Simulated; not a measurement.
# Ge2Se6Y2Tl2, PBE: a self-consistent calculation at fixed positions

Program: an electronic-structure code (development build), plane waves with its own PAW datasets. The cell is a known structure type with other elements put in, at an estimated volume. It was generated, and needn't be a real material.

## Input

Lengths are in Å, energies in eV and positions fractional. Keys for the starting density, mixing and convergence are left out.

```yaml
crystal:
  lattice:
    - [3.97153, 0.0, 0.0]
    - [1.985765, -7.58383, 0.0]
    - [0.0, 0.0, -10.481409]
  atoms:
    - { symbol: Ge, position: [0.74095, 0.5181, 0.75] }
    - { symbol: Ge, position: [0.25905, 0.4819, 0.25] }
    - { symbol: Se, position: [0.3813, 0.2374, 0.9422] }
    - { symbol: Se, position: [0.6187, 0.7626, 0.4422] }
    - { symbol: Se, position: [0.6187, 0.7626, 0.0578] }
    - { symbol: Se, position: [0.3813, 0.2374, 0.5578] }
    - { symbol: "Y", position: [0.0, 0.0, 0.0] }
    - { symbol: "Y", position: [0.0, 0.0, 0.5] }
    - { symbol: Se, position: [0.05435, 0.8913, 0.75] }
    - { symbol: Se, position: [0.94565, 0.1087, 0.25] }
    - { symbol: Tl, position: [0.45945, 0.0811, 0.75] }
    - { symbol: Tl, position: [0.54055, 0.9189, 0.25] }
kpoints:
  mp_grid: { grid: [5, 3, 2], shift: [0.0, 0.0, 0.0] }
magnetization:
  spin_polarized: false
scf:
  occupations: { method: fermi_dirac, width: 0.0162 }
  lower_state_search: "off"
hamiltonian:
  pseudopotentials: { kind: paw }
  xc: pbe
basis:
  ecutwfc: 420
```

## Result

- Free energy: -71988.9101 eV per cell, -5999.0758 eV per atom (its zero depends on the PAW datasets)
- Energy extrapolated to zero smearing: -71988.9037 eV per cell
- Valence electrons: 172
- k-points at the start of the run: 16
- Spin: not polarised

Electrons near each atom are the smooth valence density's integral over a sphere (radii in Å: Ge 1.40, Se 1.40, Y 1.40, Tl 1.40). The spheres may overlap, only waves up to 11 Å⁻¹ are summed, and the values aren't ionic charges.

| Atom | Electrons |
|---|---|
| Ge 1 | 12.27 |
| Ge 2 | 12.27 |
| Se 3 | 15.25 |
| Se 4 | 15.25 |
| Se 5 | 15.25 |
| Se 6 | 15.25 |
| Y 7 | 9.05 |
| Y 8 | 9.05 |
| Se 9 | 15.35 |
| Se 10 | 15.35 |
| Tl 11 | 11.87 |
| Tl 12 | 11.87 |

Long-wave Fourier components of the smooth valence density, as its integral over the cell times exp(-iG·r), in electrons:

| h k l | d, Å | Re | Im |
|---|---|---|---|
| 0 1 0 | 7.584 | 41.1 | 0.00 |
| 0 1 1 | 6.144 | 10.0 | 0.00 |
| 0 1 -1 | 6.144 | -10.0 | 0.00 |
| 0 0 2 | 5.241 | -14.1 | 0.00 |
| 0 1 2 | 4.311 | 3.84 | 0.00 |
| 0 1 -2 | 4.311 | 3.84 | 0.00 |
| 1 0 0 | 3.842 | -17.7 | 0.00 |
| 1 1 0 | 3.842 | -17.7 | 0.00 |
| 0 2 0 | 3.792 | -0.85 | 0.00 |
| 1 0 1 | 3.607 | 3.16 | 0.00 |
| 1 0 -1 | 3.607 | -3.16 | 0.00 |
| 1 1 1 | 3.607 | -3.17 | 0.00 |
| 1 1 -1 | 3.607 | 3.17 | 0.00 |
| 0 2 1 | 3.566 | -2.34 | 0.00 |

This state isn't known to be the ground state.
